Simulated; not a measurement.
# TbS2Rb, ωPBEh: a self-consistent calculation at fixed positions

Program: an electronic-structure code (development build), plane waves with its own PAW datasets. The cell is a known structure type with other elements put in, at an estimated volume. It was generated, and needn't be a real material.

## Input

Lengths are in Å, energies in eV and positions fractional. Keys for the starting density, mixing and convergence are left out.

```yaml
crystal:
  lattice:
    - [4.197026, 0.0, 0.0]
    - [-2.098513, 3.634738, 0.0]
    - [-2.098513, 1.211579, 7.588981]
  atoms:
    - { symbol: Tb, position: [0.5, 0.5, 0.5], spin: 6.0 }
    - { symbol: S, position: [0.2329, 0.7671, 0.6987] }
    - { symbol: S, position: [0.7671, 0.2329, 0.3013] }
    - { symbol: Rb, position: [0.0, 0.0, 0.0] }
kpoints:
  mp_grid: { grid: [5, 5, 3], shift: [0, 0, 0] }
magnetization:
  spin_polarized: true
scf:
  occupations: { method: fermi_dirac }
hamiltonian:
  pseudopotentials: { kind: paw }
  xc: wpbeh
basis:
  ecutwfc: 420
```

## Result

- Free energy: -15022.0780 eV per cell, -3755.5195 eV per atom (its zero depends on the PAW datasets)
- Energy extrapolated to zero smearing: -15022.0780 eV per cell
- Valence electrons: 40
- k-points at the start of the run: 24
- Spin: collinear
- Total spin moment of the cell: about 6.0 μB

Electrons near each atom are the smooth valence density's integral over a sphere (radii in Å: Tb 1.40, S 1.32, Rb 1.40). The spheres may overlap, only waves up to 11 Å⁻¹ are summed, and the values aren't ionic charges. The spin moments are the program's own, from other spheres that don't overlap.

| Atom | Electrons | Spin moment, μB |
|---|---|---|
| Tb 1 | 16.50 | 6.00 |
| S 2 | 5.37 | -0.02 |
| S 3 | 5.37 | -0.02 |
| Rb 4 | 7.47 | 0.00 |

Long-wave Fourier components of the smooth valence density, as its integral over the cell times exp(-iG·r), in electrons:

| h k l | d, Å | Re | Im |
|---|---|---|---|
| 0 0 1 | 7.589 | -12.8 | 0.00 |
| 0 0 2 | 3.795 | 12.6 | 0.00 |
| 1 0 0 | 3.589 | -6.99 | 0.00 |
| 1 -1 -1 | 3.589 | -6.99 | 0.00 |
| 0 1 0 | 3.589 | -6.99 | 0.00 |
| 1 0 -1 | 3.462 | 10.9 | 0.00 |
| 1 -1 0 | 3.462 | 10.9 | 0.00 |
| 0 1 1 | 3.462 | 10.9 | 0.00 |
| 1 0 1 | 3.063 | 21.0 | 0.00 |
| 1 -1 -2 | 3.063 | 21.0 | 0.00 |
| 0 1 -1 | 3.063 | 21.0 | 0.00 |
| 1 0 -2 | 2.841 | -4.61 | 0.00 |
| 1 -1 1 | 2.841 | -4.61 | 0.00 |
| 0 1 2 | 2.841 | -4.61 | 0.00 |

This state isn't known to be the ground state. A hybrid can settle in a wrong state on a partly filled d or f shell, so these values are doubtful.
